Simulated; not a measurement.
# Sr2Mn2N6Ir6, PBE: a self-consistent calculation at fixed positions

Program: an electronic-structure code (development build), plane waves with its own PAW datasets. The cell is a known structure type with other elements put in, then strained and with its atoms displaced. It was generated, and needn't be a real material.

## Input

Lengths are in Å, energies in eV and positions fractional. Keys for the starting density, mixing and convergence are left out.

```yaml
crystal:
  lattice:
    - [5.689627, -0.136132, 0.025544]
    - [-2.962707, 4.964187, 0.047317]
    - [-2.856374, 1.775448, 6.53122]
  atoms:
    - { symbol: Sr, position: [0.32828, 0.639232, 0.021207] }
    - { symbol: Sr, position: [0.665227, 0.341078, 0.980985] }
    - { symbol: Mn, position: [0.024781, 0.913517, 0.171103] }
    - { symbol: Mn, position: [0.946948, 0.064571, 0.797999] }
    - { symbol: "N", position: [0.174358, 0.085908, 0.708121] }
    - { symbol: "N", position: [0.889323, 0.378113, 0.745732] }
    - { symbol: "N", position: [0.617667, 0.831398, 0.725412] }
    - { symbol: "N", position: [0.759381, 0.903924, 0.270999] }
    - { symbol: "N", position: [0.100744, 0.592236, 0.295193] }
    - { symbol: "N", position: [0.41861, 0.210319, 0.295865] }
    - { symbol: Ir, position: [0.208884, 0.496813, 0.589043] }
    - { symbol: Ir, position: [0.477669, 0.122899, 0.595387] }
    - { symbol: Ir, position: [0.921895, 0.762954, 0.608546] }
    - { symbol: Ir, position: [0.79008, 0.46534, 0.392965] }
    - { symbol: Ir, position: [0.521676, 0.883162, 0.375972] }
    - { symbol: Ir, position: [0.091859, 0.22636, 0.379936] }
kpoints:
  mp_grid: { grid: [4, 4, 3], shift: [0.5, 0.5, 0.5] }
magnetization:
  spin_polarized: false
scf:
  occupations: { method: gaussian, width: 0.0681 }
  lower_state_search: "off"
hamiltonian:
  pseudopotentials: { kind: paw }
  xc: pbe
basis:
  ecutwfc: 420
```

## Result

- Free energy: -88781.6843 eV per cell, -5548.8553 eV per atom (its zero depends on the PAW datasets)
- Energy extrapolated to zero smearing: -88781.6766 eV per cell
- Valence electrons: 182
- k-points at the start of the run: 24
- Spin: not polarised

Electrons near each atom are the smooth valence density's integral over a sphere (radii in Å: Sr 1.40, Mn 1.40, N 1.02, Ir 1.40). The spheres may overlap, only waves up to 11 Å⁻¹ are summed, and the values aren't ionic charges.

| Atom | Electrons |
|---|---|
| Sr 1 | 8.31 |
| Sr 2 | 8.32 |
| Mn 3 | 15.51 |
| Mn 4 | 17.18 |
| N 5 | 5.55 |
| N 6 | 5.11 |
| N 7 | 5.17 |
| N 8 | 5.39 |
| N 9 | 5.55 |
| N 10 | 5.21 |
| Ir 11 | 17.38 |
| Ir 12 | 17.16 |
| Ir 13 | 17.09 |
| Ir 14 | 17.74 |
| Ir 15 | 17.23 |
| Ir 16 | 17.31 |

Long-wave Fourier components of the smooth valence density, as its integral over the cell times exp(-iG·r), in electrons:

| h k l | d, Å | Re | Im |
|---|---|---|---|
| 0 0 1 | 6.522 | -48.3 | -3.16 |
| 1 -1 -1 | 4.868 | 13.1 | -2.34 |
| 0 1 0 | 4.718 | 14.0 | -3.12 |
| 1 0 0 | 4.698 | 23.2 | 2.55 |
| 1 -1 0 | 4.460 | 3.51 | 1.71 |
| 0 1 1 | 4.418 | 10.3 | 6.34 |
| 1 0 -1 | 4.286 | 1.57 | -0.94 |
| 1 -1 -2 | 3.511 | 2.84 | 0.81 |
| 1 0 1 | 3.466 | -0.01 | 5.81 |
| 0 1 -1 | 3.418 | -1.61 | 2.12 |
| 0 0 2 | 3.261 | -10.4 | 0.26 |
| 0 1 2 | 3.092 | -7.07 | -4.39 |
| 1 -1 1 | 3.081 | 4.22 | 2.75 |
| 1 0 -2 | 3.008 | -3.60 | -1.82 |

This state isn't known to be the ground state.
